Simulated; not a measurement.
# SbSe2Rh2, r2SCAN: a self-consistent calculation at fixed positions

Program: an electronic-structure code (development build), plane waves with its own PAW datasets. The cell is a known structure type with other elements put in, at an estimated volume. It was generated, and needn't be a real material.

## Input

Lengths are in Å, energies in eV and positions fractional. Keys for the starting density, mixing and convergence are left out.

```yaml
crystal:
  lattice:
    - [0.0, 3.877885, 0.0]
    - [3.877885, 0.0, 0.0]
    - [1.938943, 1.938943, -6.801582]
  atoms:
    - { symbol: Sb, position: [0.0, 0.0, 0.0] }
    - { symbol: Se, position: [0.3537, 0.3537, 0.2926] }
    - { symbol: Se, position: [0.6463, 0.6463, 0.7074] }
    - { symbol: Rh, position: [0.75, 0.25, 0.5] }
    - { symbol: Rh, position: [0.25, 0.75, 0.5] }
kpoints:
  mp_grid: { grid: [5, 5, 3], shift: [0.5, 0.5, 0.5] }
magnetization:
  spin_polarized: false
scf:
  occupations: { method: fermi_dirac }
  lower_state_search: "off"
hamiltonian:
  pseudopotentials: { kind: paw }
  xc: r2scan
basis:
  ecutwfc: 500
```

## Result

- Free energy: -30285.4399 eV per cell, -6057.0880 eV per atom (its zero depends on the PAW datasets)
- Energy extrapolated to zero smearing: -30285.3763 eV per cell
- Valence electrons: 81
- k-points at the start of the run: 24
- Spin: not polarised

Electrons near each atom are the smooth valence density's integral over a sphere (radii in Å: Sb 1.40, Se 1.40, Rh 1.40). The spheres may overlap, only waves up to 11 Å⁻¹ are summed, and the values aren't ionic charges.

| Atom | Electrons |
|---|---|
| Sb 1 | 12.80 |
| Se 2 | 15.35 |
| Se 3 | 15.35 |
| Rh 4 | 16.62 |
| Rh 5 | 16.62 |

Long-wave Fourier components of the smooth valence density, as its integral over the cell times exp(-iG·r), in electrons:

| h k l | d, Å | Re | Im |
|---|---|---|---|
| 0 0 1 | 6.802 | -25.3 | 0.00 |
| 0 1 1 | 3.729 | -4.52 | 0.00 |
| 1 0 1 | 3.729 | -4.52 | 0.00 |
| 0 1 0 | 3.729 | -4.51 | 0.00 |
| 1 0 0 | 3.729 | -4.51 | 0.00 |
| 0 0 2 | 3.401 | 13.2 | 0.00 |
| 0 1 2 | 2.947 | 28.5 | 0.00 |
| 0 1 -1 | 2.947 | 28.5 | 0.00 |
| 1 0 2 | 2.947 | 28.5 | 0.00 |
| 1 0 -1 | 2.947 | 28.5 | 0.00 |
| 1 1 1 | 2.742 | 8.69 | 0.00 |
| 1 -1 0 | 2.742 | 8.69 | 0.00 |
| 1 1 0 | 2.543 | 20.8 | 0.00 |
| 1 1 2 | 2.543 | 20.8 | 0.00 |

This state isn't known to be the ground state.
